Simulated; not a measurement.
# Sn3V3Fe6, PBE +U: a self-consistent calculation at fixed positions

Program: an electronic-structure code (development build), plane waves with its own PAW datasets. The cell is a slab in vacuum. It was generated, and needn't be a real material.

## Input

Lengths are in Å, energies in eV and positions fractional. Keys for the starting density, mixing and convergence are left out.

```yaml
crystal:
  lattice:
    - [4.478083, 0.0, 0.0]
    - [0.265222, 6.051897, 0.0]
    - [0.0, 0.0, 21.59390112]
  atoms:
    - { symbol: Sn, position: [0.239281, 0.245879, 0.39362966] }
    - { symbol: Sn, position: [0.672707, 0.758267, 0.50041853] }
    - { symbol: Sn, position: [0.200415, 0.234975, 0.59796745] }
    - { symbol: V, position: [0.232734, 0.754212, 0.39815588] }
    - { symbol: V, position: [0.744377, 0.233663, 0.49595611] }
    - { symbol: V, position: [0.238543, 0.736236, 0.60637034] }
    - { symbol: Fe, position: [0.692752, 0.505805, 0.396436] }
    - { symbol: Fe, position: [0.225703, 0.983836, 0.48951926] }
    - { symbol: Fe, position: [0.725007, 0.518362, 0.58819845] }
    - { symbol: Fe, position: [0.731031, 0.968557, 0.3976017] }
    - { symbol: Fe, position: [0.206547, 0.517603, 0.49462286] }
    - { symbol: Fe, position: [0.704423, 0.014017, 0.59852743] }
kpoints:
  mp_grid: { grid: [4, 3, 1], shift: [0.0, 0.0, 0.0] }
magnetization:
  spin_polarized: false
scf:
  occupations: { method: fermi_dirac }
  lower_state_search: "off"
hamiltonian:
  pseudopotentials: { kind: paw }
  xc: pbe
  hubbard:
    projectors: all-electron-ortho-atomic
    sites:
      - { species: Fe, l: d, u_eff: 4.06 }
      - { species: V, l: d, u_eff: 4.2 }
efield:
  axis: 3
  dipole_correction: true
  amplitude: -0.138
basis:
  ecutwfc: 420
```

## Result

- Free energy: -53648.2264 eV per cell, -4470.6855 eV per atom (its zero depends on the PAW datasets)
- Energy extrapolated to zero smearing: -53648.0830 eV per cell
- Valence electrons: 177
- k-points at the start of the run: 7
- Spin: not polarised

Electrons near each atom are the smooth valence density's integral over a sphere (radii in Å: Sn 1.40, V 1.40, Fe 1.40). The spheres may overlap, only waves up to 11 Å⁻¹ are summed, and the values aren't ionic charges.

| Atom | Electrons |
|---|---|
| Sn 1 | 12.35 |
| Sn 2 | 12.69 |
| Sn 3 | 12.35 |
| V 4 | 12.07 |
| V 5 | 12.04 |
| V 6 | 11.81 |
| Fe 7 | 15.52 |
| Fe 8 | 15.96 |
| Fe 9 | 15.69 |
| Fe 10 | 15.60 |
| Fe 11 | 15.73 |
| Fe 12 | 15.58 |

Eigenvalues of the Hubbard occupation matrices (for one spin):

- V 4 3d: 0.13 0.14 0.33 0.56 0.74
- V 5 3d: 0.12 0.14 0.39 0.55 0.71
- V 6 3d: 0.07 0.08 0.16 0.71 0.84
- Fe 7 3d: 0.18 0.61 0.85 0.91 0.94
- Fe 8 3d: 0.46 0.58 0.81 0.85 0.87
- Fe 9 3d: 0.30 0.56 0.87 0.89 0.92
- Fe 10 3d: 0.22 0.63 0.84 0.89 0.93
- Fe 11 3d: 0.41 0.53 0.85 0.87 0.88
- Fe 12 3d: 0.20 0.61 0.86 0.90 0.94

Long-wave Fourier components of the smooth valence density, as the integral over the cell of the density times exp(-iG·r), in electrons:

| h k l | d, Å | Re | Im |
|---|---|---|---|
| 0 0 1 | 21.594 | -153 | -3.70 |
| 0 0 2 | 10.797 | 91.2 | 5.13 |
| 0 0 3 | 7.198 | -19.9 | -3.61 |
| 0 1 0 | 6.052 | 2.32 | 6.30 |
| 0 1 1 | 5.827 | -0.77 | -5.52 |
| 0 1 -1 | 5.827 | -2.75 | -5.90 |
| 0 0 4 | 5.399 | -31.9 | 0.53 |
| 0 1 2 | 5.279 | -1.67 | 4.54 |
| 0 1 -2 | 5.279 | 2.51 | 3.69 |
| 0 1 3 | 4.632 | 3.93 | -4.12 |
| 0 1 -3 | 4.632 | -2.20 | 0.08 |
| 1 0 0 | 4.474 | -6.18 | 4.65 |
| 1 0 1 | 4.381 | 4.45 | -1.82 |
| 1 0 -1 | 4.381 | 5.40 | -4.80 |

This state isn't known to be the ground state. Spin polarisation was switched off, and a magnetic state may lie much lower.
